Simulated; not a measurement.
# W, r2SCAN: a self-consistent calculation at fixed positions

Program: an electronic-structure code (development build), plane waves with its own PAW datasets. The cell matches entry 9008558 of the Crystallography Open Database, at 1.026 times its volume per atom.

## Input

Lengths are in Å, energies in eV and positions fractional. Keys for the starting density, mixing and convergence are left out.

```yaml
crystal:
  lattice:
    - [-1.59599524, 1.59599524, 1.59599524]
    - [1.59599524, -1.59599524, 1.59599524]
    - [1.59599524, 1.59599524, -1.59599524]
  atoms:
    - { symbol: W, position: [0.0, 0.0, 0.0] }
kpoints:
  mp_grid: { grid: [8, 8, 8], shift: [0.5, 0.5, 0.5] }
magnetization:
  spin_polarized: false
scf:
  occupations: { method: gaussian, width: 0.0123 }
  lower_state_search: "off"
hamiltonian:
  pseudopotentials: { kind: paw }
  xc: r2scan
basis:
  ecutwfc: 500
```

## Result

- Free energy: -10397.2873 eV per cell, -10397.2873 eV per atom (its zero depends on the PAW datasets)
- Energy extrapolated to zero smearing: -10397.2873 eV per cell
- Valence electrons: 14
- k-points at the start of the run: 26
- Spin: not polarised

Electrons near each atom are the smooth valence density's integral over a sphere (radii in Å: W 1.40). The spheres may overlap, only waves up to 11 Å⁻¹ are summed, and the values aren't ionic charges.

| Atom | Electrons |
|---|---|
| W 1 | 12.59 |

Long-wave Fourier components of the smooth valence density, as its integral over the cell times exp(-iG·r), in electrons:

| h k l | d, Å | Re | Im |
|---|---|---|---|
| 0 0 1 | 2.257 | 4.84 | 0.00 |
| 0 1 0 | 2.257 | 4.84 | 0.00 |
| 0 1 -1 | 2.257 | 4.84 | 0.00 |
| 1 0 0 | 2.257 | 4.84 | 0.00 |
| 1 0 -1 | 2.257 | 4.84 | 0.00 |
| 1 -1 0 | 2.257 | 4.84 | 0.00 |
| 1 1 -1 | 1.596 | 2.20 | 0.00 |
| 1 -1 1 | 1.596 | 2.20 | 0.00 |
| 1 -1 -1 | 1.596 | 2.20 | 0.00 |
| 0 1 1 | 1.303 | 1.06 | 0.00 |
| 0 1 -2 | 1.303 | 1.06 | 0.00 |
| 0 2 -1 | 1.303 | 1.06 | 0.00 |
| 1 0 1 | 1.303 | 1.06 | 0.00 |
| 1 0 -2 | 1.303 | 1.06 | 0.00 |

This state isn't known to be the ground state.
